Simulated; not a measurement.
# PdMn, PBE: a self-consistent calculation at fixed positions

Program: an electronic-structure code (development build), plane waves with its own PAW datasets. The cell is a crystal's, with a point defect. It was generated, and needn't be a real material.

## Input

Lengths are in Å, energies in eV and positions fractional. Keys for the starting density, mixing and convergence are left out.

```yaml
crystal:
  lattice:
    - [0.004484, 3.061631, 3.027325]
    - [3.079079, -0.022333, 3.054142]
    - [3.055818, 3.065187, 0.000927]
  atoms:
    - { symbol: Pd, position: [0.496551, 0.516482, 0.502664] }
    - { symbol: Mn, position: [0.250708, 0.252178, 0.261236] }
kpoints:
  mp_grid: { grid: [5, 5, 5], shift: [0.0, 0.0, 0.0] }
magnetization:
  spin_polarized: false
scf:
  occupations: { method: fermi_dirac }
  lower_state_search: "off"
hamiltonian:
  pseudopotentials: { kind: paw }
  xc: pbe
basis:
  ecutwfc: 420
```

## Result

- Free energy: -10867.4218 eV per cell, -5433.7109 eV per atom (its zero depends on the PAW datasets)
- Energy extrapolated to zero smearing: -10867.3042 eV per cell
- Valence electrons: 33
- k-points at the start of the run: 63
- Spin: not polarised

Electrons near each atom are the smooth valence density's integral over a sphere (radii in Å: Pd 1.40, Mn 1.40). The spheres may overlap, only waves up to 11 Å⁻¹ are summed, and the values aren't ionic charges.

| Atom | Electrons |
|---|---|
| Pd 1 | 17.05 |
| Mn 2 | 13.95 |

Long-wave Fourier components of the smooth valence density, as its integral over the cell times exp(-iG·r), in electrons:

| h k l | d, Å | Re | Im |
|---|---|---|---|
| 0 1 0 | 3.561 | -13.1 | -9.93 |
| 1 1 1 | 3.527 | -11.9 | 12.5 |
| 0 0 1 | 3.525 | -13.8 | -11.0 |
| 1 0 0 | 3.520 | -13.0 | -11.5 |
| 1 0 1 | 3.075 | 1.36 | 0.84 |
| 0 1 1 | 3.065 | 1.27 | -0.53 |
| 1 1 0 | 3.040 | 1.26 | -0.77 |
| 1 -1 0 | 2.177 | 16.5 | 1.12 |
| 0 1 -1 | 2.171 | 16.4 | -0.26 |
| 1 2 1 | 2.168 | 16.2 | -2.50 |
| 1 1 2 | 2.164 | 16.3 | -2.25 |
| 2 1 1 | 2.153 | 16.3 | -1.39 |
| 1 0 -1 | 2.149 | 16.3 | 0.85 |
| 1 -1 1 | 1.861 | -6.95 | -7.66 |

This state isn't known to be the ground state.
